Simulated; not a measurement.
# SnNbPt, a composed functional: a self-consistent calculation at fixed positions

Program: an electronic-structure code (development build), plane waves with its own PAW datasets. The cell is a known structure type with other elements put in, then strained and with its atoms displaced. It was generated, and needn't be a real material.

## Input

Lengths are in Å, energies in eV and positions fractional. Keys for the starting density, mixing and convergence are left out.

```yaml
crystal:
  lattice:
    - [-0.032853, 3.017862, 3.045121]
    - [3.125534, -0.093899, 3.106168]
    - [3.098369, 3.051743, -0.066734]
  atoms:
    - { symbol: Sn, position: [0.51614, 0.473167, 0.527238] }
    - { symbol: Nb, position: [0.000575, 0.060072, 0.95367] }
    - { symbol: Pt, position: [0.21598, 0.279997, 0.226506] }
kpoints:
  mp_grid: { grid: [4, 3, 3], shift: [0, 0, 0] }
magnetization:
  spin_polarized: false
scf:
  occupations: { method: fermi_dirac }
hamiltonian:
  pseudopotentials: { kind: paw }
  xc: { exchange: pbe, correlation: pbe, exx: { coeff: 0.15 } }
basis:
  ecutwfc: 420
```

## Result

The hybrid ran on the mesh above. Its free energy and density were then corrected to a 5×5×5 mesh, by adding the change that a PBE run showed between the two meshes.

- Free energy: -23102.4556 eV per cell, -7700.8185 eV per atom (its zero depends on the PAW datasets)
- Valence electrons: 45
- k-points at the start of the run: 19
- Spin: not polarised

Electrons near each atom are the smooth valence density's integral over a sphere (radii in Å: Sn 1.40, Nb 1.40, Pt 1.40). The spheres may overlap, only waves up to 11 Å⁻¹ are summed, and the values aren't ionic charges.

| Atom | Electrons |
|---|---|
| Sn 1 | 12.58 |
| Nb 2 | 11.35 |
| Pt 3 | 17.45 |

Long-wave Fourier components of the smooth valence density, as its integral over the cell times exp(-iG·r), in electrons:

| h k l | d, Å | Re | Im |
|---|---|---|---|
| 0 1 0 | 3.657 | -4.16 | -17.1 |
| 0 0 1 | 3.615 | 0.30 | -8.51 |
| 1 0 0 | 3.561 | 1.36 | -11.3 |
| 1 1 1 | 3.511 | -3.48 | 12.4 |
| 0 1 1 | 3.128 | 4.17 | -0.18 |
| 1 1 0 | 3.107 | 3.60 | -2.36 |
| 1 0 1 | 3.079 | 4.22 | -4.21 |
| 0 1 -1 | 2.234 | 16.3 | -3.28 |
| 1 -1 0 | 2.216 | 16.8 | 2.98 |
| 1 0 -1 | 2.207 | 17.5 | -0.37 |
| 1 2 1 | 2.202 | 17.3 | -1.72 |
| 1 1 2 | 2.173 | 16.6 | 1.59 |
| 2 1 1 | 2.143 | 16.3 | 1.15 |
| 0 2 1 | 1.899 | -0.50 | 3.13 |

This state isn't known to be the ground state.
